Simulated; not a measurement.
# ThNi5, a composed functional: a self-consistent calculation at fixed positions

Program: an electronic-structure code (development build), plane waves with its own PAW datasets. The cell matches entry 1523820 of the Crystallography Open Database, at 1.026 times its volume per atom.

## Input

Lengths are in Å, energies in eV and positions fractional. Keys for the starting density, mixing and convergence are left out.

```yaml
crystal:
  lattice:
    - [4.9533109, 0.0, 0.0]
    - [-2.47665545, 4.2896923, 0.0]
    - [0.0, 0.0, 4.01630706]
  atoms:
    - { symbol: Th, position: [0.0, 0.0, 0.0] }
    - { symbol: Ni, position: [0.5, 0.0, 0.5], spin: 2.0 }
    - { symbol: Ni, position: [0.5, 0.5, 0.5], spin: 2.0 }
    - { symbol: Ni, position: [0.0, 0.5, 0.5], spin: 2.0 }
    - { symbol: Ni, position: [0.3333, 0.6667, 0.0], spin: 2.0 }
    - { symbol: Ni, position: [0.6666, 0.3333, 0.0], spin: 2.0 }
kpoints:
  mp_grid: { grid: [4, 4, 5], shift: [0, 0, 0] }
magnetization:
  spin_polarized: true
scf:
  occupations: { method: gaussian, width: 0.0454 }
hamiltonian:
  pseudopotentials: { kind: paw }
  xc:
    exchange: pbe
    correlation: pbe
    exx: { coeff: 0.154, omega: 0.33 }
basis:
  ecutwfc: 420
```

## Result

- Free energy: -42429.4867 eV per cell, -7071.5811 eV per atom (its zero depends on the PAW datasets)
- Energy extrapolated to zero smearing: -42429.4866 eV per cell
- Valence electrons: 102
- k-points at the start of the run: 21
- Spin: collinear
- Total spin moment of the cell: about 1.6 μB

Electrons near each atom are the smooth valence density's integral over a sphere (radii in Å: Th 1.40, Ni 1.38). The spheres may overlap, only waves up to 11 Å⁻¹ are summed, and the values aren't ionic charges. The spin moments are the program's own, from other spheres that don't overlap.

| Atom | Electrons | Spin moment, μB |
|---|---|---|
| Th 1 | 8.55 | -0.08 |
| Ni 2 | 17.87 | 0.60 |
| Ni 3 | 17.87 | 0.58 |
| Ni 4 | 17.87 | 0.58 |
| Ni 5 | 17.98 | 0.16 |
| Ni 6 | 17.98 | 0.16 |

Long-wave Fourier components of the smooth valence density, as its integral over the cell times exp(-iG·r), in electrons:

| h k l | d, Å | Re | Im |
|---|---|---|---|
| 1 0 0 | 4.290 | -24.6 | 0.00 |
| 1 -1 0 | 4.290 | -24.6 | 0.00 |
| 0 1 0 | 4.290 | -24.6 | 0.00 |
| 0 0 1 | 4.016 | -9.06 | 0.00 |
| 1 0 1 | 2.932 | 3.58 | 0.00 |
| 1 0 -1 | 2.932 | 3.58 | 0.00 |
| 1 -1 1 | 2.932 | 3.58 | 0.00 |
| 1 -1 -1 | 2.932 | 3.58 | 0.00 |
| 0 1 1 | 2.932 | 3.58 | 0.00 |
| 0 1 -1 | 2.932 | 3.60 | 0.00 |
| 2 -1 0 | 2.477 | 14.5 | 0.02 |
| 1 1 0 | 2.477 | 14.5 | 0.01 |
| 1 -2 0 | 2.477 | 14.5 | 0.01 |
| 2 0 0 | 2.145 | 23.4 | -0.01 |

This state isn't known to be the ground state.
